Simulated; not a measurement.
# Ge6Mn6Sc, a composed functional: a self-consistent calculation at fixed positions

Program: an electronic-structure code (development build), plane waves with its own PAW datasets. The cell is a crystal's, with a point defect. It was generated, and needn't be a real material.

## Input

Lengths are in Å, energies in eV and positions fractional. Keys for the starting density, mixing and convergence are left out.

```yaml
crystal:
  lattice:
    - [4.864592, 0.095993, -0.001811]
    - [-2.349163, 4.277945, -0.01535]
    - [-0.002834, -0.029372, 8.015506]
  atoms:
    - { symbol: Ge, position: [0.993595, 0.977507, 0.195426] }
    - { symbol: Ge, position: [0.985397, 0.98733, 0.824228] }
    - { symbol: Mn, position: [0.537371, 0.037642, 0.271231] }
    - { symbol: Mn, position: [0.505692, 0.497208, 0.253184] }
    - { symbol: Mn, position: [0.010346, 0.545268, 0.251026] }
    - { symbol: Sc, position: [0.006013, 0.568298, 0.744699] }
    - { symbol: Mn, position: [0.510894, 0.531162, 0.748656] }
    - { symbol: Mn, position: [0.498632, 0.001515, 0.737141] }
    - { symbol: Mn, position: [0.026015, 0.004673, 0.507477] }
    - { symbol: Ge, position: [0.284637, 0.611401, 0.980074] }
    - { symbol: Ge, position: [0.701045, 0.294534, 0.002945] }
    - { symbol: Ge, position: [0.346731, 0.688585, 0.486659] }
    - { symbol: Ge, position: [0.674262, 0.35339, 0.499434] }
kpoints:
  mp_grid: { grid: [4, 4, 3], shift: [0.0, 0.0, 0.0] }
magnetization:
  spin_polarized: false
scf:
  occupations: { method: fermi_dirac }
  lower_state_search: "off"
hamiltonian:
  pseudopotentials: { kind: paw }
  xc:
    exchange: { pbe: { weight: 1.0, kappa: 0.83, mu: 0.2335 } }
    correlation: pbe
basis:
  ecutwfc: 420
```

## Result

- Free energy: -51369.8070 eV per cell, -3951.5236 eV per atom (its zero depends on the PAW datasets)
- Energy extrapolated to zero smearing: -51369.5241 eV per cell
- Valence electrons: 185
- k-points at the start of the run: 26
- Spin: not polarised

Electrons near each atom are the smooth valence density's integral over a sphere (radii in Å: Ge 1.40, Mn 1.40, Sc 1.40). The spheres may overlap, only waves up to 11 Å⁻¹ are summed, and the values aren't ionic charges.

| Atom | Electrons |
|---|---|
| Ge 1 | 13.39 |
| Ge 2 | 13.46 |
| Mn 3 | 15.28 |
| Mn 4 | 15.22 |
| Mn 5 | 15.36 |
| Sc 6 | 10.96 |
| Mn 7 | 15.31 |
| Mn 8 | 15.28 |
| Mn 9 | 14.44 |
| Ge 10 | 13.44 |
| Ge 11 | 13.31 |
| Ge 12 | 13.59 |
| Ge 13 | 13.60 |

Long-wave Fourier components of the smooth valence density, as its integral over the cell times exp(-iG·r), in electrons:

| h k l | d, Å | Re | Im |
|---|---|---|---|
| 0 0 1 | 8.015 | -7.73 | -3.72 |
| 0 1 0 | 4.323 | -7.59 | 6.23 |
| 1 0 0 | 4.310 | -11.3 | 2.97 |
| 1 -1 0 | 4.169 | -10.7 | -4.83 |
| 0 0 2 | 4.008 | -27.2 | 6.23 |
| 0 1 -1 | 3.817 | -1.09 | -7.80 |
| 1 0 -1 | 3.803 | 2.56 | 5.39 |
| 0 1 1 | 3.793 | -10.4 | 1.06 |
| 1 0 1 | 3.790 | 7.37 | -2.97 |
| 1 -1 1 | 3.703 | -7.24 | 10.0 |
| 1 -1 -1 | 3.694 | -0.79 | 1.18 |
| 0 1 -2 | 2.950 | -3.28 | -8.21 |
| 1 0 -2 | 2.941 | 3.57 | -1.84 |
| 1 0 2 | 2.929 | 8.83 | -6.34 |

This state isn't known to be the ground state.
